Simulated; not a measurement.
# I2O2Br2, a composed functional: a self-consistent calculation at fixed positions

Program: an electronic-structure code (development build), plane waves with its own PAW datasets. The cell matches entry 9009193 of the Crystallography Open Database, at 1.040 times its volume per atom.

## Input

Lengths are in Å, energies in eV and positions fractional. Keys for the starting density, mixing and convergence are left out.

```yaml
crystal:
  lattice:
    - [4.101667, 0.0, 0.0]
    - [0.0, 3.657969, 0.0]
    - [0.0, 0.0, 8.7615]
  atoms:
    - { symbol: I, position: [0.0, 0.5, 0.113] }
    - { symbol: I, position: [0.5, 0.0, 0.887] }
    - { symbol: O, position: [0.0, 0.0, 0.98] }
    - { symbol: O, position: [0.5, 0.5, 0.02] }
    - { symbol: Br, position: [0.0, 0.0, 0.336] }
    - { symbol: Br, position: [0.5, 0.5, 0.664] }
kpoints:
  mp_grid: { grid: [3, 3, 1], shift: [0, 0, 0] }
magnetization:
  spin_polarized: false
scf:
  occupations: { method: fermi_dirac }
hamiltonian:
  pseudopotentials: { kind: paw }
  xc:
    exchange: pbe
    correlation: pbe
    exx: { coeff: 0.43, omega: 0.129 }
basis:
  ecutwfc: 420
```

## Result

The hybrid ran on the mesh above. Its free energy and density were then corrected to a 5×5×2 mesh, by adding the change that a PBE run showed between the two meshes.

- Free energy: -21735.4484 eV per cell, -3622.5747 eV per atom (its zero depends on the PAW datasets)
- Valence electrons: 60
- k-points at the start of the run: 4
- Spin: not polarised

Electrons near each atom are the smooth valence density's integral over a sphere (radii in Å: I 1.40, O 0.95, Br 1.40). The spheres may overlap, only waves up to 11 Å⁻¹ are summed, and the values aren't ionic charges.

| Atom | Electrons |
|---|---|
| I 1 | 15.11 |
| I 2 | 15.11 |
| O 3 | 5.73 |
| O 4 | 5.73 |
| Br 5 | 6.14 |
| Br 6 | 6.14 |

Long-wave Fourier components of the smooth valence density, as its integral over the cell times exp(-iG·r), in electrons:

| h k l | d, Å | Re | Im |
|---|---|---|---|
| 0 0 1 | 8.761 | 28.7 | 0.00 |
| 0 0 2 | 4.381 | 9.48 | 0.00 |
| 1 0 1 | 3.715 | 0.00 | -20.5 |
| 1 0 -1 | 3.715 | 0.00 | 20.5 |
| 0 1 1 | 3.376 | 0.00 | 9.48 |
| 0 1 -1 | 3.376 | 0.00 | -9.48 |
| 1 0 2 | 2.994 | 0.00 | -12.4 |
| 1 0 -2 | 2.994 | 0.00 | 12.4 |
| 0 0 3 | 2.921 | 3.22 | 0.00 |
| 0 1 2 | 2.808 | 0.00 | 25.2 |
| 0 1 -2 | 2.808 | 0.00 | -25.2 |
| 1 1 0 | 2.730 | -5.42 | 0.00 |
| 1 -1 0 | 2.730 | -5.42 | 0.00 |
| 1 1 1 | 2.606 | -7.46 | 0.00 |

This state isn't known to be the ground state.
